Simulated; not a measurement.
# RbDyCs2F6, a composed functional: a self-consistent calculation at fixed positions

Program: an electronic-structure code (development build), plane waves with its own PAW datasets. The cell is strained, with displaced atoms. It was generated, and needn't be a real material.

## Input

Lengths are in Å, energies in eV and positions fractional. Keys for the starting density, mixing and convergence are left out.

```yaml
crystal:
  lattice:
    - [0.023051, 4.942997, 4.93092]
    - [4.947141, 0.004602, 4.949369]
    - [4.931123, 4.945428, 0.020621]
  atoms:
    - { symbol: Rb, position: [0.505158, 0.498069, 0.495666] }
    - { symbol: Dy, position: [0.000404, 0.997101, 0.000221] }
    - { symbol: Cs, position: [0.255715, 0.249507, 0.248174] }
    - { symbol: Cs, position: [0.745418, 0.749073, 0.76006] }
    - { symbol: F, position: [0.77315, 0.227334, 0.221641] }
    - { symbol: F, position: [0.224265, 0.773198, 0.226812] }
    - { symbol: F, position: [0.228385, 0.77587, 0.780299] }
    - { symbol: F, position: [0.768518, 0.219096, 0.785552] }
    - { symbol: F, position: [0.217312, 0.21996, 0.781639] }
    - { symbol: F, position: [0.778102, 0.775113, 0.222351] }
kpoints:
  mp_grid: { grid: [3, 3, 3], shift: [0.5, 0.0, 0.5] }
magnetization:
  spin_polarized: false
scf:
  occupations: { method: gaussian, width: 0.0385 }
  lower_state_search: "off"
hamiltonian:
  pseudopotentials: { kind: paw }
  xc:
    exchange: { pbe: { weight: 1.0, kappa: 0.773, mu: 0.2746 } }
    correlation: lda
basis:
  ecutwfc: 420
```

## Result

- Free energy: -30603.1065 eV per cell, -3060.3107 eV per atom (its zero depends on the PAW datasets)
- Energy extrapolated to zero smearing: -30603.0872 eV per cell
- Valence electrons: 89
- k-points at the start of the run: 14
- Spin: not polarised

Electrons near each atom are the smooth valence density's integral over a sphere (radii in Å: Rb 1.40, Dy 1.40, Cs 1.40, F 0.96). The spheres may overlap, only waves up to 11 Å⁻¹ are summed, and the values aren't ionic charges.

| Atom | Electrons |
|---|---|
| Rb 1 | 7.50 |
| Dy 2 | 17.93 |
| Cs 3 | 6.68 |
| Cs 4 | 6.68 |
| F 5 | 6.71 |
| F 6 | 6.71 |
| F 7 | 6.72 |
| F 8 | 6.71 |
| F 9 | 6.72 |
| F 10 | 6.72 |

Long-wave Fourier components of the smooth valence density, as its integral over the cell times exp(-iG·r), in electrons:

| h k l | d, Å | Re | Im |
|---|---|---|---|
| 1 1 1 | 5.715 | 16.9 | 0.19 |
| 0 1 0 | 5.708 | 16.5 | 0.29 |
| 0 0 1 | 5.683 | 17.8 | -0.38 |
| 1 0 0 | 5.679 | 15.8 | 0.26 |
| 1 0 1 | 4.942 | 25.0 | 0.32 |
| 1 1 0 | 4.930 | 25.2 | 0.17 |
| 0 1 1 | 4.928 | 25.1 | 0.81 |
| 1 2 1 | 3.499 | 16.2 | 0.75 |
| 1 1 2 | 3.492 | 16.2 | 0.66 |
| 2 1 1 | 3.491 | 15.9 | -1.21 |
| 0 1 -1 | 3.489 | 16.2 | -0.64 |
| 1 -1 0 | 3.487 | 15.7 | -0.62 |
| 1 0 -1 | 3.471 | 16.0 | 0.29 |
| 2 1 2 | 2.982 | 7.97 | 0.12 |

This state isn't known to be the ground state.
